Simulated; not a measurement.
# Cu5ZrMn2Cr4O8, PBE: a self-consistent calculation at fixed positions

Program: an electronic-structure code (development build), plane waves with its own PAW datasets. The cell is a stack of two films. It was generated, and needn't be a real material.

## Input

Lengths are in Å, energies in eV and positions fractional. Keys for the starting density, mixing and convergence are left out.

```yaml
crystal:
  lattice:
    - [5.409125, 0.030094, -0.059726]
    - [-2.730624, -4.687906, 0.040157]
    - [-0.112342, -0.022358, 10.524718]
  atoms:
    - { symbol: Cu, position: [0.813987, 0.610112, 0.136587] }
    - { symbol: Cu, position: [0.306524, 0.612803, 0.255431] }
    - { symbol: Cu, position: [0.810562, 0.10256, 0.249552] }
    - { symbol: Cu, position: [0.305167, 0.102757, 0.257512] }
    - { symbol: Cu, position: [0.14097, 0.273278, 0.09697] }
    - { symbol: Zr, position: [0.470976, 0.933553, 0.060882] }
    - { symbol: Mn, position: [0.581373, 0.150094, 0.763448] }
    - { symbol: Mn, position: [0.912375, 0.805458, 0.914503] }
    - { symbol: Cr, position: [0.089025, 0.146695, 0.5484] }
    - { symbol: Cr, position: [0.585772, 0.643491, 0.5462] }
    - { symbol: Cr, position: [0.095593, 0.647066, 0.548714] }
    - { symbol: Cr, position: [0.253007, 0.486867, 0.842572] }
    - { symbol: O, position: [0.754463, 0.520359, 0.415259] }
    - { symbol: O, position: [0.951472, 0.327063, 0.685063] }
    - { symbol: O, position: [0.761421, 0.953902, 0.412563] }
    - { symbol: O, position: [0.252069, 0.486605, 0.426829] }
    - { symbol: O, position: [0.21191, 0.955511, 0.409324] }
    - { symbol: O, position: [0.397366, 0.772814, 0.67891] }
    - { symbol: O, position: [0.926204, 0.822125, 0.667022] }
    - { symbol: O, position: [0.395628, 0.340716, 0.680483] }
kpoints:
  mp_grid: { grid: [4, 4, 2], shift: [0.0, 0.5, 0.5] }
magnetization:
  spin_polarized: false
scf:
  occupations: { method: fermi_dirac }
  lower_state_search: "off"
hamiltonian:
  pseudopotentials: { kind: paw }
  xc: pbe
basis:
  ecutwfc: 420
```

## Result

- Free energy: -63144.3389 eV per cell, -3157.2169 eV per atom (its zero depends on the PAW datasets)
- Energy extrapolated to zero smearing: -63143.8908 eV per cell
- Valence electrons: 241
- k-points at the start of the run: 16
- Spin: not polarised

Electrons near each atom are the smooth valence density's integral over a sphere (radii in Å: Cu 1.40, Zr 1.40, Mn 1.40, Cr 1.40, O 0.95). The spheres may overlap, only waves up to 11 Å⁻¹ are summed, and the values aren't ionic charges.

| Atom | Electrons |
|---|---|
| Cu 1 | 18.20 |
| Cu 2 | 18.82 |
| Cu 3 | 18.92 |
| Cu 4 | 19.11 |
| Cu 5 | 18.66 |
| Zr 6 | 9.95 |
| Mn 7 | 14.58 |
| Mn 8 | 13.90 |
| Cr 9 | 13.91 |
| Cr 10 | 14.08 |
| Cr 11 | 13.93 |
| Cr 12 | 12.92 |
| O 13 | 5.46 |
| O 14 | 5.64 |
| O 15 | 5.59 |
| O 16 | 5.70 |
| O 17 | 5.63 |
| O 18 | 5.66 |
| O 19 | 5.61 |
| O 20 | 5.66 |

Long-wave Fourier components of the smooth valence density, as its integral over the cell times exp(-iG·r), in electrons:

| h k l | d, Å | Re | Im |
|---|---|---|---|
| 0 0 1 | 10.523 | -11.7 | -30.1 |
| 0 0 2 | 5.261 | -25.7 | -30.6 |
| 1 -1 0 | 4.703 | 17.2 | 19.2 |
| 0 1 0 | 4.673 | -2.96 | 2.20 |
| 1 0 0 | 4.658 | 15.5 | -22.8 |
| 1 -1 -1 | 4.328 | -7.30 | 0.18 |
| 1 0 -1 | 4.286 | 10.4 | 11.3 |
| 0 1 1 | 4.277 | -3.42 | -16.7 |
| 0 1 -1 | 4.264 | 8.21 | 3.38 |
| 1 -1 1 | 4.261 | 6.51 | -8.08 |
| 1 0 1 | 4.234 | -4.14 | 1.16 |
| 1 -1 -2 | 3.544 | 26.0 | -1.08 |
| 1 0 -2 | 3.517 | 21.6 | 15.0 |
| 0 0 3 | 3.508 | -24.1 | 19.5 |

This state isn't known to be the ground state.
